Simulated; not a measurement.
# O8V4Ca2, PBE: a self-consistent calculation at fixed positions

Program: an electronic-structure code (development build), plane waves with its own PAW datasets. The cell is a known structure type with other elements put in, at an estimated volume. It was generated, and needn't be a real material.

## Input

Lengths are in Å, energies in eV and positions fractional. Keys for the starting density, mixing and convergence are left out.

```yaml
crystal:
  lattice:
    - [5.45817682, 0.0, 0.0]
    - [0.0, 3.69645137, 0.0]
    - [-1.36536924, 0.0, 6.79597067]
  atoms:
    - { symbol: O, position: [0.6377, 0.25, 0.0746] }
    - { symbol: O, position: [0.3623, 0.75, 0.9254] }
    - { symbol: O, position: [0.1361, 0.25, 0.0713] }
    - { symbol: O, position: [0.8639, 0.75, 0.9287] }
    - { symbol: V, position: [0.3434, 0.25, 0.8882], spin: 2.0 }
    - { symbol: V, position: [0.6566, 0.75, 0.1118], spin: -2.0 }
    - { symbol: Ca, position: [0.7309, 0.25, 0.4273] }
    - { symbol: Ca, position: [0.2691, 0.75, 0.5727] }
    - { symbol: O, position: [0.5472, 0.25, 0.6968] }
    - { symbol: O, position: [0.4528, 0.75, 0.3032] }
    - { symbol: O, position: [0.0612, 0.25, 0.6934] }
    - { symbol: O, position: [0.9388, 0.75, 0.3066] }
    - { symbol: V, position: [0.8454, 0.25, 0.871], spin: 2.0 }
    - { symbol: V, position: [0.1546, 0.75, 0.129], spin: -2.0 }
kpoints:
  mp_grid: { grid: [4, 5, 3], shift: [0.5, 0.0, 0.0] }
magnetization:
  spin_polarized: true
scf:
  occupations: { method: fermi_dirac, width: 0.04 }
hamiltonian:
  pseudopotentials: { kind: paw }
  xc: pbe
basis:
  ecutwfc: 420
```

## Result

- Free energy: -19833.4340 eV per cell, -1416.6739 eV per atom (its zero depends on the PAW datasets)
- Energy extrapolated to zero smearing: -19833.4158 eV per cell
- Valence electrons: 120
- k-points at the start of the run: 18
- Spin: collinear
- Total spin moment of the cell: about 0.0 μB

Electrons near each atom are the smooth valence density's integral over a sphere (radii in Å: O 0.95, V 1.40, Ca 1.40). The spheres may overlap, only waves up to 11 Å⁻¹ are summed, and the values aren't ionic charges. The spin moments are the program's own, from other spheres that don't overlap.

| Atom | Electrons | Spin moment, μB |
|---|---|---|
| O 1 | 5.99 | 0.01 |
| O 2 | 5.99 | -0.01 |
| O 3 | 5.97 | 0.01 |
| O 4 | 5.97 | -0.01 |
| V 5 | 14.56 | 0.81 |
| V 6 | 14.56 | -0.81 |
| Ca 7 | 8.76 | -0.01 |
| Ca 8 | 8.76 | 0.01 |
| O 9 | 5.84 | 0.01 |
| O 10 | 5.84 | -0.01 |
| O 11 | 5.84 | 0.02 |
| O 12 | 5.84 | -0.02 |
| V 13 | 14.17 | 0.93 |
| V 14 | 14.17 | -0.93 |

Long-wave Fourier components of the smooth valence density, as its integral over the cell times exp(-iG·r), in electrons:

| h k l | d, Å | Re | Im |
|---|---|---|---|
| 0 0 1 | 6.796 | 31.1 | 0.00 |
| 1 0 0 | 5.351 | -1.93 | 0.00 |
| 1 0 -1 | 4.676 | -5.43 | 0.00 |
| 1 0 1 | 3.852 | 6.63 | 0.00 |
| 0 0 2 | 3.398 | 6.37 | 0.00 |
| 0 1 1 | 3.247 | 28.3 | 0.00 |
| 0 1 -1 | 3.247 | -28.3 | 0.00 |
| 1 0 -2 | 3.164 | 7.54 | 0.00 |
| 1 1 0 | 3.041 | 10.6 | 0.00 |
| 1 -1 0 | 3.041 | -10.6 | 0.00 |
| 1 1 -1 | 2.900 | -11.9 | 0.00 |
| 1 -1 -1 | 2.900 | 11.9 | 0.00 |
| 2 0 -1 | 2.676 | 11.9 | 0.00 |
| 2 0 0 | 2.676 | -11.0 | 0.00 |

This state isn't known to be the ground state.
